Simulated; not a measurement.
# Re2F6, PBEsol +U with spin-orbit coupling: a self-consistent calculation at fixed positions

Program: an electronic-structure code (development build), plane waves with its own PAW datasets. The cell is a known structure type with other elements put in, at an estimated volume. It was generated, and needn't be a real material.

## Input

Lengths are in Å, energies in eV and positions fractional. Keys for the starting density, mixing and convergence are left out.

```yaml
crystal:
  lattice:
    - [4.22924, 0.0, 4.22924]
    - [0.0, 4.22924, 0.0]
    - [4.22924, 0.0, -4.22924]
  atoms:
    - { symbol: Re, position: [0.0, 0.0, 0.0], spin: 2, spin_axis: [0.68, -0.7328, 0.02461] }
    - { symbol: Re, position: [0.5, 0.0, 0.5], spin: 2, spin_axis: [0.68, -0.7328, 0.02461] }
    - { symbol: F, position: [0.25, 0.0, 0.25] }
    - { symbol: F, position: [0.75, 0.0, 0.75] }
    - { symbol: F, position: [0.0, 0.5, 0.0] }
    - { symbol: F, position: [0.5, 0.5, 0.5] }
    - { symbol: F, position: [0.25, 0.0, 0.75] }
    - { symbol: F, position: [0.75, 0.0, 0.25] }
kpoints:
  mp_grid: { grid: [3, 4, 3], shift: [0.0, 0.0, 0.0] }
magnetization:
  noncollinear: true
  spin_orbit: true
scf:
  occupations: { method: fermi_dirac }
hamiltonian:
  pseudopotentials: { kind: paw_fr }
  xc: pbesol
  hubbard:
    projectors: all-electron-ortho-atomic
    sites: [{ species: Re, l: d, u: 2.09, j: 0.75 }]
basis:
  ecutwfc: 420
```

## Result

- Free energy: -26322.3239 eV per cell, -3290.2905 eV per atom (its zero depends on the PAW datasets)
- Energy extrapolated to zero smearing: -26322.3212 eV per cell
- Valence electrons: 72
- k-points at the start of the run: 36 (the crystal's symmetry wasn't imposed)
- Spin: spinor wavefunctions
- Total spin moment of the cell: about (0.0, 0.0, 0.0) μB

Electrons near each atom are the smooth valence density's integral over a sphere (radii in Å: Re 1.40, F 0.96). The spheres may overlap, only waves up to 11 Å⁻¹ are summed, and the values aren't ionic charges. The spin moments are the program's own, under a smooth weight round each atom that overlaps its neighbours', so an atom can show some of a neighbour's spin and they needn't add up to the total.

| Atom | Electrons | Spin moment (x, y, z), μB |
|---|---|---|
| Re 1 | 13.26 | -0.78, 0.00, 0.78 |
| Re 2 | 13.26 | 0.78, 0.00, -0.78 |
| F 3 | 6.70 | 0.00, 0.00, 0.00 |
| F 4 | 6.70 | 0.00, 0.00, 0.00 |
| F 5 | 6.70 | -0.09, 0.00, 0.09 |
| F 6 | 6.70 | 0.09, 0.00, -0.09 |
| F 7 | 6.70 | 0.00, 0.00, 0.00 |
| F 8 | 6.70 | 0.00, 0.00, 0.00 |

Eigenvalues of the Hubbard occupation matrices (spin and orbital together):

- Re 1 5d: 0.12 0.13 0.19 0.20 0.21 0.22 0.97 0.98 0.99 0.99
- Re 2 5d: 0.12 0.13 0.19 0.20 0.21 0.22 0.97 0.98 0.99 0.99

Long-wave Fourier components of the smooth valence density, as its integral over the cell times exp(-iG·r), in electrons:

| h k l | d, Å | Re | Im |
|---|---|---|---|
| 0 1 0 | 4.229 | 33.4 | 0.00 |
| 1 0 1 | 4.229 | 33.4 | 0.00 |
| 1 0 -1 | 4.229 | 33.4 | 0.00 |
| 0 0 2 | 2.990 | 5.31 | 0.00 |
| 1 1 1 | 2.990 | 5.22 | 0.00 |
| 1 1 -1 | 2.990 | 5.22 | 0.00 |
| 1 -1 1 | 2.990 | 5.23 | 0.00 |
| 1 -1 -1 | 2.990 | 5.23 | 0.00 |
| 2 0 0 | 2.990 | 5.18 | 0.00 |
| 0 1 2 | 2.442 | -15.7 | 0.00 |
| 0 1 -2 | 2.442 | -15.7 | 0.00 |
| 2 1 0 | 2.442 | -15.7 | 0.00 |
| 2 -1 0 | 2.442 | -15.7 | 0.00 |
| 0 2 0 | 2.115 | 35.4 | 0.00 |

This state isn't known to be the ground state.
